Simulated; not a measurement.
# B15Mg3Dy, PBE: a self-consistent calculation at fixed positions

Program: an electronic-structure code (development build), plane waves with its own PAW datasets. The cell is a stack of two films. It was generated, and needn't be a real material.

## Input

Lengths are in Å, energies in eV and positions fractional. Keys for the starting density, mixing and convergence are left out.

```yaml
crystal:
  lattice:
    - [5.198815, 0.021406, 0.031952]
    - [2.352505, -4.585281, 0.004464]
    - [0.056965, 0.020289, 9.07018]
  atoms:
    - { symbol: B, position: [0.100508, 0.102083, 0.210343] }
    - { symbol: B, position: [0.344819, 0.419199, 0.103175] }
    - { symbol: B, position: [0.46993, 0.069403, 0.339731] }
    - { symbol: B, position: [0.983929, 0.54991, 0.348455] }
    - { symbol: B, position: [0.844556, 0.885035, 0.295615] }
    - { symbol: B, position: [0.167009, 0.748433, 0.054809] }
    - { symbol: B, position: [0.715346, 0.23435, 0.042505] }
    - { symbol: B, position: [0.526748, 0.582334, 0.121234] }
    - { symbol: B, position: [0.742742, 0.143627, 0.46261] }
    - { symbol: B, position: [0.054916, 0.800293, 0.451924] }
    - { symbol: B, position: [0.627598, 0.680791, 0.279405] }
    - { symbol: B, position: [0.43245, 0.763201, 0.448845] }
    - { symbol: B, position: [0.739473, 0.461582, 0.44874] }
    - { symbol: B, position: [0.220169, 0.309944, 0.256528] }
    - { symbol: B, position: [0.916845, 0.972096, 0.139122] }
    - { symbol: Mg, position: [0.064171, 0.465953, 0.922781] }
    - { symbol: Mg, position: [0.698997, 0.149631, 0.815981] }
    - { symbol: Mg, position: [0.997329, 0.488733, 0.589077] }
    - { symbol: Dy, position: [0.339586, 0.814934, 0.710936] }
kpoints:
  mp_grid: { grid: [4, 4, 2], shift: [0.5, 0.0, 0.0] }
magnetization:
  spin_polarized: false
scf:
  occupations: { method: fermi_dirac }
  lower_state_search: "off"
hamiltonian:
  pseudopotentials: { kind: paw }
  xc: pbe
basis:
  ecutwfc: 420
```

## Result

- Free energy: -18699.4002 eV per cell, -984.1790 eV per atom (its zero depends on the PAW datasets)
- Energy extrapolated to zero smearing: -18698.9314 eV per cell
- Valence electrons: 95
- k-points at the start of the run: 16
- Spin: not polarised

Electrons near each atom are the smooth valence density's integral over a sphere (radii in Å: B 1.15, Mg 1.40, Dy 1.40). The spheres may overlap, only waves up to 11 Å⁻¹ are summed, and the values aren't ionic charges.

| Atom | Electrons |
|---|---|
| B 1 | 3.09 |
| B 2 | 3.62 |
| B 3 | 3.29 |
| B 4 | 3.85 |
| B 5 | 3.75 |
| B 6 | 3.50 |
| B 7 | 3.22 |
| B 8 | 3.40 |
| B 9 | 2.97 |
| B 10 | 3.22 |
| B 11 | 3.42 |
| B 12 | 3.17 |
| B 13 | 3.55 |
| B 14 | 4.03 |
| B 15 | 4.16 |
| Mg 16 | 9.15 |
| Mg 17 | 9.06 |
| Mg 18 | 9.47 |
| Dy 19 | 17.95 |

Long-wave Fourier components of the smooth valence density, as its integral over the cell times exp(-iG·r), in electrons:

| h k l | d, Å | Re | Im |
|---|---|---|---|
| 0 0 1 | 9.070 | -3.54 | 10.2 |
| 1 0 0 | 4.635 | 5.83 | -6.38 |
| 0 1 0 | 4.595 | -5.27 | 7.78 |
| 0 0 2 | 4.535 | -9.58 | -1.09 |
| 1 1 0 | 4.411 | 2.21 | -2.77 |
| 1 0 1 | 4.149 | 7.56 | -3.68 |
| 0 1 -1 | 4.106 | 4.98 | -11.3 |
| 1 0 -1 | 4.106 | -6.79 | 3.38 |
| 0 1 1 | 4.092 | -6.15 | -7.75 |
| 1 1 1 | 3.980 | 10.6 | 16.0 |
| 1 1 -1 | 3.954 | -2.56 | 4.61 |
| 1 0 2 | 3.263 | 3.08 | 6.47 |
| 0 1 -2 | 3.235 | -25.6 | -8.49 |
| 0 1 2 | 3.221 | -6.74 | -5.04 |

This state isn't known to be the ground state.
